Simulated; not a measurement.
# Bi2IO4Lu, a composed functional: a self-consistent calculation at fixed positions

Program: an electronic-structure code (development build), plane waves with its own PAW datasets. The cell is strained, with displaced atoms. It was generated, and needn't be a real material.

## Input

Lengths are in Å, energies in eV and positions fractional. Keys for the starting density, mixing and convergence are left out.

```yaml
crystal:
  lattice:
    - [3.872039, -0.025905, 0.002756]
    - [-0.025905, 3.794822, 0.029294]
    - [0.006794, 0.07222, 9.503081]
  atoms:
    - { symbol: Bi, position: [0.487453, 0.479164, 0.742279] }
    - { symbol: Bi, position: [0.505657, 0.491585, 0.251361] }
    - { symbol: I, position: [0.018063, 0.978566, 0.488661] }
    - { symbol: O, position: [0.493508, 0.02374, 0.860266] }
    - { symbol: O, position: [0.994681, 0.487223, 0.849993] }
    - { symbol: O, position: [0.504315, 0.02117, 0.140206] }
    - { symbol: O, position: [0.998648, 0.511838, 0.139167] }
    - { symbol: Lu, position: [0.023588, 0.980481, 0.995702] }
kpoints:
  mp_grid: { grid: [5, 5, 2], shift: [0.0, 0.5, 0.0] }
magnetization:
  spin_polarized: false
scf:
  occupations: { method: fermi_dirac }
  lower_state_search: "off"
hamiltonian:
  pseudopotentials: { kind: paw }
  xc: { exchange: r2scan, correlation: pbe }
basis:
  ecutwfc: 500
```

## Result

- Free energy: -49368.2303 eV per cell, -6171.0288 eV per atom (its zero depends on the PAW datasets)
- Energy extrapolated to zero smearing: -49368.2303 eV per cell
- Valence electrons: 96
- k-points at the start of the run: 26
- Spin: not polarised

Electrons near each atom are the smooth valence density's integral over a sphere (radii in Å: Bi 1.40, I 1.40, O 0.95, Lu 1.40). The spheres may overlap, only waves up to 11 Å⁻¹ are summed, and the values aren't ionic charges.

| Atom | Electrons |
|---|---|
| Bi 1 | 12.82 |
| Bi 2 | 12.81 |
| I 3 | 15.17 |
| O 4 | 5.81 |
| O 5 | 5.79 |
| O 6 | 5.80 |
| O 7 | 5.79 |
| Lu 8 | 22.94 |

Long-wave Fourier components of the smooth valence density, as its integral over the cell times exp(-iG·r), in electrons:

| h k l | d, Å | Re | Im |
|---|---|---|---|
| 0 0 1 | 9.502 | 21.7 | -0.30 |
| 0 0 2 | 4.751 | 7.55 | 1.99 |
| 1 0 0 | 3.872 | 12.0 | -4.53 |
| 0 1 0 | 3.794 | 12.0 | 0.79 |
| 1 0 1 | 3.587 | 8.73 | -1.40 |
| 1 0 -1 | 3.584 | 6.37 | -1.29 |
| 0 1 1 | 3.542 | 9.45 | -0.58 |
| 0 1 -1 | 3.505 | 6.64 | 0.34 |
| 0 0 3 | 3.167 | -8.00 | -1.56 |
| 1 0 2 | 3.004 | 42.6 | -0.56 |
| 1 0 -2 | 2.999 | 41.6 | -6.18 |
| 0 1 2 | 2.987 | 43.3 | 8.18 |
| 0 1 -2 | 2.943 | 42.1 | 1.94 |
| 1 -1 0 | 2.728 | 21.7 | -9.02 |

This state isn't known to be the ground state.
